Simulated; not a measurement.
# Pt4Hg2Se6, PBE: a self-consistent calculation at fixed positions

Program: an electronic-structure code (development build), plane waves with its own PAW datasets. The cell matches entry 9016399 of the Crystallography Open Database, at 1.010 times its volume per atom.

## Input

Lengths are in Å, energies in eV and positions fractional. Keys for the starting density, mixing and convergence are left out.

```yaml
crystal:
  lattice:
    - [7.37242, 0.0, 0.0]
    - [0.0, 7.37242, 0.0]
    - [0.0, 0.0, 5.313316]
  atoms:
    - { symbol: Pt, position: [0.0, 0.0, 0.0] }
    - { symbol: Pt, position: [0.5, 0.0, 0.0] }
    - { symbol: Pt, position: [0.0, 0.5, 0.0] }
    - { symbol: Pt, position: [0.5, 0.5, 0.0] }
    - { symbol: Hg, position: [0.33333, 0.66667, 0.3507] }
    - { symbol: Hg, position: [0.66667, 0.33333, 0.6493] }
    - { symbol: Se, position: [0.8196, 0.1804, 0.2492] }
    - { symbol: Se, position: [0.8196, 0.6392, 0.2492] }
    - { symbol: Se, position: [0.3608, 0.1804, 0.2492] }
    - { symbol: Se, position: [0.1804, 0.8196, 0.7508] }
    - { symbol: Se, position: [0.6392, 0.8196, 0.7508] }
    - { symbol: Se, position: [0.1804, 0.3608, 0.7508] }
kpoints:
  mp_grid: { grid: [3, 3, 4], shift: [0.0, 0.0, 0.0] }
magnetization:
  spin_polarized: false
scf:
  occupations: { method: fermi_dirac }
  lower_state_search: "off"
hamiltonian:
  pseudopotentials: { kind: paw }
  xc: pbe
basis:
  ecutwfc: 420
```

## Result

- Free energy: -110527.4505 eV per cell, -9210.6209 eV per atom (its zero depends on the PAW datasets)
- Energy extrapolated to zero smearing: -110527.2987 eV per cell
- Valence electrons: 208
- k-points at the start of the run: 14
- Spin: not polarised

Electrons near each atom are the smooth valence density's integral over a sphere (radii in Å: Pt 1.40, Hg 1.40, Se 1.40). The spheres may overlap, only waves up to 11 Å⁻¹ are summed, and the values aren't ionic charges.

| Atom | Electrons |
|---|---|
| Pt 1 | 16.95 |
| Pt 2 | 17.37 |
| Pt 3 | 17.37 |
| Pt 4 | 16.80 |
| Hg 5 | 18.56 |
| Hg 6 | 18.56 |
| Se 7 | 14.99 |
| Se 8 | 15.20 |
| Se 9 | 15.20 |
| Se 10 | 14.99 |
| Se 11 | 15.20 |
| Se 12 | 15.20 |

Long-wave Fourier components of the smooth valence density, as the integral over the cell of the density times exp(-iG·r), in electrons:

| h k l | d, Å | Re | Im |
|---|---|---|---|
| 0 1 0 | 7.372 | -12.2 | 0.00 |
| 1 0 0 | 7.372 | -12.2 | 0.00 |
| 0 0 1 | 5.313 | 41.0 | 0.00 |
| 1 1 0 | 5.213 | 7.91 | 0.00 |
| 1 -1 0 | 5.213 | -11.0 | 0.00 |
| 0 1 1 | 4.311 | 4.02 | 0.00 |
| 0 1 -1 | 4.311 | 14.5 | 0.00 |
| 1 0 1 | 4.311 | 14.5 | 0.00 |
| 1 0 -1 | 4.311 | 4.02 | 0.00 |
| 1 1 1 | 3.721 | -17.2 | 0.00 |
| 1 1 -1 | 3.721 | -17.2 | 0.00 |
| 1 -1 1 | 3.721 | 3.30 | 0.00 |
| 1 -1 -1 | 3.721 | 13.6 | 0.00 |
| 0 2 0 | 3.686 | 1.05 | 0.00 |

This state isn't known to be the ground state.
